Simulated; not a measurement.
# La4Si4Te4, r2SCAN: a self-consistent calculation at fixed positions

Program: an electronic-structure code (development build), plane waves with its own PAW datasets. The cell is a known structure type with other elements put in, then strained and with its atoms displaced. It was generated, and needn't be a real material.

## Input

Lengths are in Å, energies in eV and positions fractional. Keys for the starting density, mixing and convergence are left out.

```yaml
crystal:
  lattice:
    - [7.828455, -0.141912, 0.203137]
    - [-0.075564, 4.152844, 0.072255]
    - [0.266994, 0.178357, 10.099906]
  atoms:
    - { symbol: La, position: [0.221922, 0.290613, 0.349291] }
    - { symbol: La, position: [0.293555, 0.760598, 0.844762] }
    - { symbol: La, position: [0.718173, 0.239922, 0.162685] }
    - { symbol: La, position: [0.782472, 0.786001, 0.655314] }
    - { symbol: Si, position: [0.081765, 0.277738, 0.041508] }
    - { symbol: Si, position: [0.419991, 0.73412, 0.546903] }
    - { symbol: Si, position: [0.59627, 0.239628, 0.451314] }
    - { symbol: Si, position: [0.893768, 0.741022, 0.965851] }
    - { symbol: Te, position: [0.08392, 0.236539, 0.658558] }
    - { symbol: Te, position: [0.394808, 0.748508, 0.143106] }
    - { symbol: Te, position: [0.587939, 0.256276, 0.859547] }
    - { symbol: Te, position: [0.905366, 0.720862, 0.340255] }
kpoints:
  mp_grid: { grid: [3, 4, 2], shift: [0.5, 0.5, 0.0] }
magnetization:
  spin_polarized: false
scf:
  occupations: { method: gaussian, width: 0.0724 }
  lower_state_search: "off"
hamiltonian:
  pseudopotentials: { kind: paw }
  xc: r2scan
basis:
  ecutwfc: 500
```

## Result

- Free energy: -55604.6344 eV per cell, -4633.7195 eV per atom (its zero depends on the PAW datasets)
- Energy extrapolated to zero smearing: -55604.6173 eV per cell
- Valence electrons: 124
- k-points at the start of the run: 12
- Spin: not polarised

Electrons near each atom are the smooth valence density's integral over a sphere (radii in Å: La 1.40, Si 1.40, Te 1.40). The spheres may overlap, only waves up to 11 Å⁻¹ are summed, and the values aren't ionic charges.

| Atom | Electrons |
|---|---|
| La 1 | 8.21 |
| La 2 | 8.23 |
| La 3 | 8.26 |
| La 4 | 8.22 |
| Si 5 | 3.06 |
| Si 6 | 3.09 |
| Si 7 | 3.11 |
| Si 8 | 3.06 |
| Te 9 | 14.25 |
| Te 10 | 14.26 |
| Te 11 | 14.27 |
| Te 12 | 14.24 |

Long-wave Fourier components of the smooth valence density, as its integral over the cell times exp(-iG·r), in electrons:

| h k l | d, Å | Re | Im |
|---|---|---|---|
| 0 0 1 | 10.085 | 2.21 | -0.50 |
| 1 0 0 | 7.816 | -0.26 | 0.37 |
| 1 0 1 | 6.344 | -20.8 | -1.53 |
| 1 0 -1 | 6.024 | -21.6 | -0.33 |
| 0 0 2 | 5.042 | -18.5 | 0.22 |
| 1 0 2 | 4.344 | -8.23 | -2.52 |
| 0 1 0 | 4.149 | -1.67 | -0.08 |
| 1 0 -2 | 4.138 | 0.94 | 1.65 |
| 2 0 0 | 3.908 | 0.27 | 2.67 |
| 0 1 1 | 3.887 | 16.5 | 4.93 |
| 0 1 -1 | 3.788 | -15.8 | -4.07 |
| 1 -1 0 | 3.723 | -1.97 | 1.34 |
| 2 0 1 | 3.711 | 23.9 | 4.13 |
| 1 1 0 | 3.609 | 0.26 | 0.67 |

This state isn't known to be the ground state.
